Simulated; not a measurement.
# Zr9In3, a composed functional: a self-consistent calculation at fixed positions

Program: an electronic-structure code (development build), plane waves with its own PAW datasets. The cell is a slab in vacuum. It was generated, and needn't be a real material.

## Input

Lengths are in Å, energies in eV and positions fractional. Keys for the starting density, mixing and convergence are left out.

```yaml
crystal:
  lattice:
    - [4.546035, 0.0, 0.0]
    - [-0.016811, -4.551433, 0.0]
    - [0.0, 0.0, 28.3687306]
  atoms:
    - { symbol: Zr, position: [0.498773, 0.994066, 0.30024224] }
    - { symbol: Zr, position: [0.497875, 0.005551, 0.45985792] }
    - { symbol: Zr, position: [0.494991, 0.995515, 0.61764796] }
    - { symbol: Zr, position: [0.019015, 0.500055, 0.29962567] }
    - { symbol: Zr, position: [0.992822, 0.496939, 0.45983053] }
    - { symbol: Zr, position: [0.992428, 0.497406, 0.61867778] }
    - { symbol: Zr, position: [0.503127, 0.517545, 0.38032227] }
    - { symbol: Zr, position: [0.485315, 0.479466, 0.53892637] }
    - { symbol: Zr, position: [0.49523, 0.496468, 0.70037433] }
    - { symbol: In, position: [0.994537, 0.99214, 0.37910573] }
    - { symbol: In, position: [0.997642, 0.983291, 0.53801687] }
    - { symbol: In, position: [0.986914, 0.002267, 0.69984323] }
kpoints:
  mp_grid: { grid: [4, 4, 1], shift: [0.5, 0.5, 0.0] }
magnetization:
  spin_polarized: false
scf:
  occupations: { method: fermi_dirac }
  lower_state_search: "off"
hamiltonian:
  pseudopotentials: { kind: paw }
  xc: { exchange: r2scan, correlation: pbesol }
efield:
  axis: 3
  dipole_correction: true
basis:
  ecutwfc: 500
```

## Result

- Free energy: -54677.9535 eV per cell, -4556.4961 eV per atom (its zero depends on the PAW datasets)
- Energy extrapolated to zero smearing: -54677.7091 eV per cell
- Valence electrons: 147
- k-points at the start of the run: 8
- Spin: not polarised

Electrons near each atom are the smooth valence density's integral over a sphere (radii in Å: Zr 1.40, In 1.40). The spheres may overlap, only waves up to 11 Å⁻¹ are summed, and the values aren't ionic charges.

| Atom | Electrons |
|---|---|
| Zr 1 | 9.88 |
| Zr 2 | 9.99 |
| Zr 3 | 9.95 |
| Zr 4 | 9.87 |
| Zr 5 | 9.99 |
| Zr 6 | 9.95 |
| Zr 7 | 9.97 |
| Zr 8 | 10.00 |
| Zr 9 | 9.78 |
| In 10 | 11.60 |
| In 11 | 11.62 |
| In 12 | 11.49 |

Long-wave Fourier components of the smooth valence density, as its integral over the cell times exp(-iG·r), in electrons:

| h k l | d, Å | Re | Im |
|---|---|---|---|
| 0 0 1 | 28.369 | -97.7 | 0.04 |
| 0 0 2 | 14.184 | 6.82 | 0.43 |
| 0 0 3 | 9.456 | 31.6 | -0.80 |
| 0 0 4 | 7.092 | -5.67 | -0.31 |
| 0 0 5 | 5.674 | -20.2 | 2.87 |
| 0 0 6 | 4.728 | 7.19 | -4.44 |
| 0 1 0 | 4.551 | 4.67 | 1.02 |
| 1 0 0 | 4.546 | 4.55 | -0.23 |
| 0 1 1 | 4.494 | -1.56 | 0.15 |
| 0 1 -1 | 4.494 | -4.46 | -1.39 |
| 1 0 1 | 4.489 | -3.94 | 0.94 |
| 1 0 -1 | 4.489 | -1.72 | -0.85 |
| 0 1 2 | 4.334 | -1.50 | -0.24 |
| 0 1 -2 | 4.334 | 1.52 | -0.41 |

This state isn't known to be the ground state.
